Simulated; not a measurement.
# Sr2RuO3, B3LYP: a self-consistent calculation at fixed positions

Program: an electronic-structure code (development build), plane waves with its own PAW datasets. The cell is a crystal's, with a point defect. It was generated, and needn't be a real material.

## Input

Lengths are in Å, energies in eV and positions fractional. Keys for the starting density, mixing and convergence are left out.

```yaml
crystal:
  lattice:
    - [-0.006124, 3.718005, -0.028305]
    - [3.745554, -0.006124, -0.046334]
    - [1.946028, 1.90256, -6.293385]
  atoms:
    - { symbol: Sr, position: [0.209031, 0.115451, 0.724905] }
    - { symbol: Sr, position: [0.82847, 0.817932, 0.278702] }
    - { symbol: Ru, position: [0.498447, 0.4635, 0.004462] }
    - { symbol: O, position: [0.445893, 0.015029, 0.002385] }
    - { symbol: O, position: [0.350526, 0.370871, 0.297393] }
    - { symbol: O, position: [0.733867, 0.667973, 0.673312] }
kpoints:
  mp_grid: { grid: [3, 3, 2], shift: [0, 0, 0] }
magnetization:
  spin_polarized: false
scf:
  occupations: { method: fermi_dirac }
hamiltonian:
  pseudopotentials: { kind: paw }
  xc: b3lyp
total_charge: 2
basis:
  ecutwfc: 420
```

## Result

The hybrid ran on the mesh above. Its free energy and density were then corrected to a 5×5×3 mesh, by adding the change that a BLYP run showed between the two meshes.

- Free energy: -14736.3978 eV per cell, -2456.0663 eV per atom (its zero depends on the PAW datasets)
- Valence electrons: 52
- k-points at the start of the run: 10
- Spin: not polarised

Electrons near each atom are the smooth valence density's integral over a sphere (radii in Å: Sr 1.40, Ru 1.40, O 0.95). The spheres may overlap, only waves up to 11 Å⁻¹ are summed, and the values aren't ionic charges.

| Atom | Electrons |
|---|---|
| Sr 1 | 8.05 |
| Sr 2 | 8.03 |
| Ru 3 | 15.85 |
| O 4 | 5.91 |
| O 5 | 5.63 |
| O 6 | 5.53 |

Long-wave Fourier components of the smooth valence density, as its integral over the cell times exp(-iG·r), in electrons:

| h k l | d, Å | Re | Im |
|---|---|---|---|
| 0 0 1 | 6.254 | 12.5 | -0.76 |
| 0 1 1 | 3.612 | -3.26 | -1.08 |
| 1 0 1 | 3.578 | -12.9 | -1.38 |
| 0 1 0 | 3.563 | -4.94 | -0.78 |
| 1 0 0 | 3.549 | -14.5 | -1.26 |
| 0 0 2 | 3.127 | -1.32 | -1.78 |
| 0 1 2 | 2.821 | -3.29 | -2.92 |
| 1 0 2 | 2.796 | -10.5 | -0.76 |
| 1 0 -1 | 2.754 | -12.9 | -3.89 |
| 0 1 -1 | 2.752 | -3.54 | -5.97 |
| 1 -1 0 | 2.643 | 19.4 | -7.11 |
| 1 1 1 | 2.634 | 19.0 | -0.96 |
| 1 1 2 | 2.452 | 3.68 | 1.01 |
| 1 -1 -1 | 2.440 | -3.33 | -1.15 |

This state isn't known to be the ground state.
